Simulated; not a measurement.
# H8Cl2N4Zn, PBEsol: a self-consistent calculation at fixed positions

Program: an electronic-structure code (development build), plane waves with its own PAW datasets. The cell is strained, with displaced atoms. It was generated, and needn't be a real material.

## Input

Lengths are in Å, energies in eV and positions fractional. Keys for the starting density, mixing and convergence are left out.

```yaml
crystal:
  lattice:
    - [4.611524, 3.831851, 0.00865]
    - [4.473368, -3.67503, -0.023385]
    - [1.123974, 0.003194, -3.900347]
  atoms:
    - { symbol: H, position: [0.348814, 0.997804, 0.464674] }
    - { symbol: H, position: [0.00777, 0.679663, 0.53555] }
    - { symbol: H, position: [0.668189, 0.006685, 0.537441] }
    - { symbol: H, position: [0.007969, 0.324495, 0.460002] }
    - { symbol: Cl, position: [0.29725, 0.291781, 0.977094] }
    - { symbol: Cl, position: [0.707946, 0.715445, 0.013257] }
    - { symbol: "N", position: [0.24482, 0.866924, 0.608809] }
    - { symbol: "N", position: [0.144032, 0.761477, 0.378337] }
    - { symbol: "N", position: [0.755262, 0.12931, 0.403089] }
    - { symbol: "N", position: [0.850969, 0.249138, 0.621649] }
    - { symbol: H, position: [0.38649, 0.726963, 0.67101] }
    - { symbol: H, position: [0.268855, 0.617207, 0.32] }
    - { symbol: H, position: [0.617283, 0.25692, 0.348198] }
    - { symbol: H, position: [0.736027, 0.376709, 0.66225] }
    - { symbol: Zn, position: [0.999943, 0.987215, 0.99934] }
kpoints:
  mp_grid: { grid: [3, 3, 5], shift: [0.0, 0.0, 0.0] }
magnetization:
  spin_polarized: false
scf:
  occupations: { method: fermi_dirac }
  lower_state_search: "off"
hamiltonian:
  pseudopotentials: { kind: paw }
  xc: pbesol
basis:
  ecutwfc: 420
```

## Result

- Free energy: -7046.7420 eV per cell, -469.7828 eV per atom (its zero depends on the PAW datasets)
- Energy extrapolated to zero smearing: -7046.7420 eV per cell
- Valence electrons: 54
- k-points at the start of the run: 23
- Spin: not polarised

Electrons near each atom are the smooth valence density's integral over a sphere (radii in Å: H 0.66, Cl 1.28, N 1.02, Zn 1.40). The spheres may overlap, only waves up to 11 Å⁻¹ are summed, and the values aren't ionic charges.

| Atom | Electrons |
|---|---|
| H 1 | 0.87 |
| H 2 | 0.91 |
| H 3 | 1.08 |
| H 4 | 0.77 |
| Cl 5 | 6.19 |
| Cl 6 | 6.21 |
| N 7 | 5.32 |
| N 8 | 5.40 |
| N 9 | 5.48 |
| N 10 | 5.42 |
| H 11 | 0.84 |
| H 12 | 0.91 |
| H 13 | 0.94 |
| H 14 | 1.15 |
| Zn 15 | 11.58 |

Long-wave Fourier components of the smooth valence density, as its integral over the cell times exp(-iG·r), in electrons:

| h k l | d, Å | Re | Im |
|---|---|---|---|
| 1 0 0 | 5.794 | 12.5 | 0.16 |
| 0 1 0 | 5.588 | 13.8 | 0.89 |
| 1 1 0 | 4.361 | 14.7 | 1.24 |
| 0 0 1 | 3.898 | 3.18 | 0.55 |
| 1 -1 0 | 3.752 | 4.02 | -0.76 |
| 1 0 1 | 3.540 | 4.05 | -0.40 |
| 0 1 1 | 3.517 | 4.91 | 0.90 |
| 1 1 1 | 3.417 | -0.30 | 0.84 |
| 1 0 -1 | 2.996 | 2.78 | -0.14 |
| 0 1 -1 | 2.951 | 0.82 | 1.02 |
| 2 0 0 | 2.897 | -6.10 | 0.11 |
| 0 2 0 | 2.794 | -4.97 | 1.84 |
| 2 1 0 | 2.745 | 13.1 | 0.44 |
| 1 -1 -1 | 2.715 | 22.3 | -0.50 |

This state isn't known to be the ground state.
